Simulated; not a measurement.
# Li2S2O6F2, PBE: a self-consistent calculation at fixed positions

Program: an electronic-structure code (development build), plane waves with its own PAW datasets. The cell matches entry 2106468 of the Crystallography Open Database, at 0.992 times its volume per atom.

## Input

Lengths are in Å, energies in eV and positions fractional. Keys for the starting density, mixing and convergence are left out.

```yaml
crystal:
  lattice:
    - [4.259132, 3.800303, 0.0]
    - [4.259132, -3.800303, 0.0]
    - [0.0, 0.0, -4.967325]
  atoms:
    - { symbol: Li, position: [0.1947, 0.8053, 0.0] }
    - { symbol: Li, position: [0.8053, 0.1947, 0.0] }
    - { symbol: S, position: [0.2913, 0.2913, 0.7285] }
    - { symbol: S, position: [0.7087, 0.7087, 0.2715] }
    - { symbol: O, position: [0.5323, 0.2129, 0.7792] }
    - { symbol: O, position: [0.7871, 0.4677, 0.2208] }
    - { symbol: O, position: [0.4677, 0.7871, 0.2208] }
    - { symbol: O, position: [0.2129, 0.5323, 0.7792] }
    - { symbol: F, position: [0.2744, 0.2744, 0.4173] }
    - { symbol: F, position: [0.7256, 0.7256, 0.5827] }
    - { symbol: O, position: [0.131, 0.131, 0.8278] }
    - { symbol: O, position: [0.869, 0.869, 0.1722] }
kpoints:
  mp_grid: { grid: [3, 3, 4], shift: [0.0, 0.0, 0.0] }
magnetization:
  spin_polarized: false
scf:
  occupations: { method: fermi_dirac }
  lower_state_search: "off"
hamiltonian:
  pseudopotentials: { kind: paw }
  xc: pbe
basis:
  ecutwfc: 420
```

## Result

- Free energy: -7235.7556 eV per cell, -602.9796 eV per atom (its zero depends on the PAW datasets)
- Energy extrapolated to zero smearing: -7235.7556 eV per cell
- Valence electrons: 68
- k-points at the start of the run: 14
- Spin: not polarised

Electrons near each atom are the smooth valence density's integral over a sphere (radii in Å: Li 1.40, S 1.32, O 0.95, F 0.96). The spheres may overlap, only waves up to 11 Å⁻¹ are summed, and the values aren't ionic charges.

| Atom | Electrons |
|---|---|
| Li 1 | 3.42 |
| Li 2 | 3.42 |
| S 3 | 10.60 |
| S 4 | 10.60 |
| O 5 | 6.02 |
| O 6 | 6.02 |
| O 7 | 6.02 |
| O 8 | 6.02 |
| F 9 | 6.84 |
| F 10 | 6.84 |
| O 11 | 5.99 |
| O 12 | 5.99 |

Long-wave Fourier components of the smooth valence density, as its integral over the cell times exp(-iG·r), in electrons:

| h k l | d, Å | Re | Im |
|---|---|---|---|
| 0 1 0 | 5.671 | -3.36 | 0.00 |
| 1 0 0 | 5.671 | -3.36 | 0.00 |
| 0 0 1 | 4.967 | 1.61 | 0.00 |
| 1 1 0 | 4.259 | -14.9 | 0.00 |
| 1 -1 0 | 3.800 | 16.4 | 0.00 |
| 0 1 1 | 3.737 | 19.1 | 0.00 |
| 0 1 -1 | 3.737 | -9.18 | 0.00 |
| 1 0 1 | 3.737 | 19.1 | 0.00 |
| 1 0 -1 | 3.737 | -9.18 | 0.00 |
| 1 1 1 | 3.233 | 2.12 | 0.00 |
| 1 1 -1 | 3.233 | 24.1 | 0.00 |
| 1 -1 1 | 3.018 | -9.95 | 0.00 |
| 1 -1 -1 | 3.018 | -9.95 | 0.00 |
| 0 2 0 | 2.836 | -16.6 | 0.00 |

This state isn't known to be the ground state.
